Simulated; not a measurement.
# Co2RbO6Na7, PBE: a self-consistent calculation at fixed positions

Program: an electronic-structure code (development build), plane waves with its own PAW datasets. The cell is strained, with displaced atoms. It was generated, and needn't be a real material.

## Input

Lengths are in Å, energies in eV and positions fractional. Keys for the starting density, mixing and convergence are left out.

```yaml
crystal:
  lattice:
    - [-0.012068, 4.456663, 0.021114]
    - [5.548597, -2.243288, 0.010667]
    - [0.156898, -0.052251, -10.957529]
  atoms:
    - { symbol: Co, position: [0.573525, 0.161378, 0.756575] }
    - { symbol: Co, position: [0.388105, 0.824966, 0.228468] }
    - { symbol: Rb, position: [0.003774, 0.98051, 0.998195] }
    - { symbol: O, position: [0.673161, 0.360107, 0.607591] }
    - { symbol: O, position: [0.330047, 0.637905, 0.399502] }
    - { symbol: O, position: [0.295368, 0.620117, 0.114395] }
    - { symbol: O, position: [0.677178, 0.377096, 0.891497] }
    - { symbol: Na, position: [0.320608, 0.554019, 0.894997] }
    - { symbol: Na, position: [0.702708, 0.4445, 0.088352] }
    - { symbol: Na, position: [0.494525, 0.01187, 0.510167] }
    - { symbol: Na, position: [0.806198, 0.674751, 0.710406] }
    - { symbol: Na, position: [0.127729, 0.266067, 0.282708] }
    - { symbol: O, position: [0.437547, 0.841629, 0.749367] }
    - { symbol: O, position: [0.578352, 0.171803, 0.269106] }
    - { symbol: Na, position: [0.236794, 0.471061, 0.602835] }
    - { symbol: Na, position: [0.782874, 0.550386, 0.416287] }
kpoints:
  mp_grid: { grid: [4, 3, 2], shift: [0.0, 0.0, 0.0] }
magnetization:
  spin_polarized: false
scf:
  occupations: { method: gaussian, width: 0.0179 }
  lower_state_search: "off"
hamiltonian:
  pseudopotentials: { kind: paw }
  xc: pbe
basis:
  ecutwfc: 420
```

## Result

- Free energy: -27329.7651 eV per cell, -1708.1103 eV per atom (its zero depends on the PAW datasets)
- Energy extrapolated to zero smearing: -27329.7626 eV per cell
- Valence electrons: 142
- k-points at the start of the run: 14
- Spin: not polarised

Electrons near each atom are the smooth valence density's integral over a sphere (radii in Å: Co 1.39, Rb 1.40, O 0.95, Na 1.40). The spheres may overlap, only waves up to 11 Å⁻¹ are summed, and the values aren't ionic charges.

| Atom | Electrons |
|---|---|
| Co 1 | 17.16 |
| Co 2 | 17.11 |
| Rb 3 | 7.46 |
| O 4 | 5.62 |
| O 5 | 5.53 |
| O 6 | 5.65 |
| O 7 | 5.58 |
| Na 8 | 8.45 |
| Na 9 | 8.42 |
| Na 10 | 8.36 |
| Na 11 | 8.54 |
| Na 12 | 8.39 |
| O 13 | 5.62 |
| O 14 | 5.54 |
| Na 15 | 8.43 |
| Na 16 | 8.43 |

Long-wave Fourier components of the smooth valence density, as its integral over the cell times exp(-iG·r), in electrons:

| h k l | d, Å | Re | Im |
|---|---|---|---|
| 0 0 1 | 10.958 | -2.66 | 2.37 |
| 0 1 0 | 5.542 | -15.0 | 0.56 |
| 0 0 2 | 5.479 | -24.5 | -3.24 |
| 0 1 1 | 4.967 | 12.2 | -0.33 |
| 0 1 -1 | 4.925 | -10.7 | 3.64 |
| 1 -1 0 | 4.142 | -32.0 | -3.70 |
| 1 0 0 | 4.127 | -39.2 | -1.07 |
| 0 1 2 | 3.917 | -13.0 | 1.76 |
| 1 -1 -1 | 3.891 | -5.30 | -1.39 |
| 0 1 -2 | 3.876 | -18.7 | 0.95 |
| 1 0 -1 | 3.869 | 23.2 | 5.36 |
| 1 -1 1 | 3.859 | 21.1 | 2.16 |
| 1 0 1 | 3.856 | -13.7 | -8.15 |
| 0 0 3 | 3.653 | -0.19 | -0.18 |

This state isn't known to be the ground state.
